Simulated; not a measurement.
# TiSn2, PBE with spin-orbit coupling: a self-consistent calculation at fixed positions

Program: an electronic-structure code (development build), plane waves with its own PAW datasets. The cell is a known structure type with other elements put in, at an estimated volume. It was generated, and needn't be a real material.

## Input

Lengths are in Å, energies in eV and positions fractional. Keys for the starting density, mixing and convergence are left out.

```yaml
crystal:
  lattice:
    - [-2.507083, 2.705815, 0.0]
    - [2.507083, 0.0, 5.13986]
    - [2.507083, 2.705815, 0.0]
  atoms:
    - { symbol: Ti, position: [0.0, 0.0, 0.0] }
    - { symbol: Sn, position: [0.322, 0.644, 0.678] }
    - { symbol: Sn, position: [0.678, 0.356, 0.322] }
kpoints:
  mp_grid: { grid: [5, 4, 5], shift: [0.0, 0.5, 0.0] }
magnetization:
  noncollinear: true
  spin_orbit: true
scf:
  occupations: { method: gaussian, width: 0.1664 }
hamiltonian:
  pseudopotentials: { kind: paw_fr }
  xc: pbe
basis:
  ecutwfc: 420
```

## Result

- Free energy: -14552.2384 eV per cell, -4850.7461 eV per atom (its zero depends on the PAW datasets)
- Energy extrapolated to zero smearing: -14552.2133 eV per cell
- Valence electrons: 40
- k-points at the start of the run: 30
- Spin: spinor wavefunctions, with every site's spin moment under 0.01 μB

Electrons near each atom are the smooth valence density's integral over a sphere (radii in Å: Ti 1.40, Sn 1.40). The spheres may overlap, only waves up to 11 Å⁻¹ are summed, and the values aren't ionic charges.

| Atom | Electrons |
|---|---|
| Ti 1 | 10.53 |
| Sn 2 | 12.28 |
| Sn 3 | 12.28 |

Long-wave Fourier components of the smooth valence density, as its integral over the cell times exp(-iG·r), in electrons:

| h k l | d, Å | Re | Im |
|---|---|---|---|
| 0 1 0 | 5.140 | -4.12 | 0.00 |
| 0 0 1 | 3.463 | 0.05 | 0.00 |
| 0 1 1 | 3.463 | 0.05 | 0.00 |
| 1 0 0 | 3.463 | 0.05 | 0.00 |
| 1 -1 0 | 3.463 | 0.05 | 0.00 |
| 1 0 1 | 2.706 | 21.4 | 0.00 |
| 0 2 0 | 2.570 | 2.98 | 0.00 |
| 0 1 -1 | 2.507 | 19.5 | 0.00 |
| 0 2 1 | 2.507 | 19.5 | 0.00 |
| 1 1 0 | 2.507 | 19.5 | 0.00 |
| 1 -2 0 | 2.507 | 19.5 | 0.00 |
| 1 -1 -1 | 2.507 | 19.8 | 0.00 |
| 1 1 1 | 2.394 | -2.19 | 0.00 |
| 1 -1 1 | 2.394 | -2.19 | 0.00 |

This state isn't known to be the ground state.
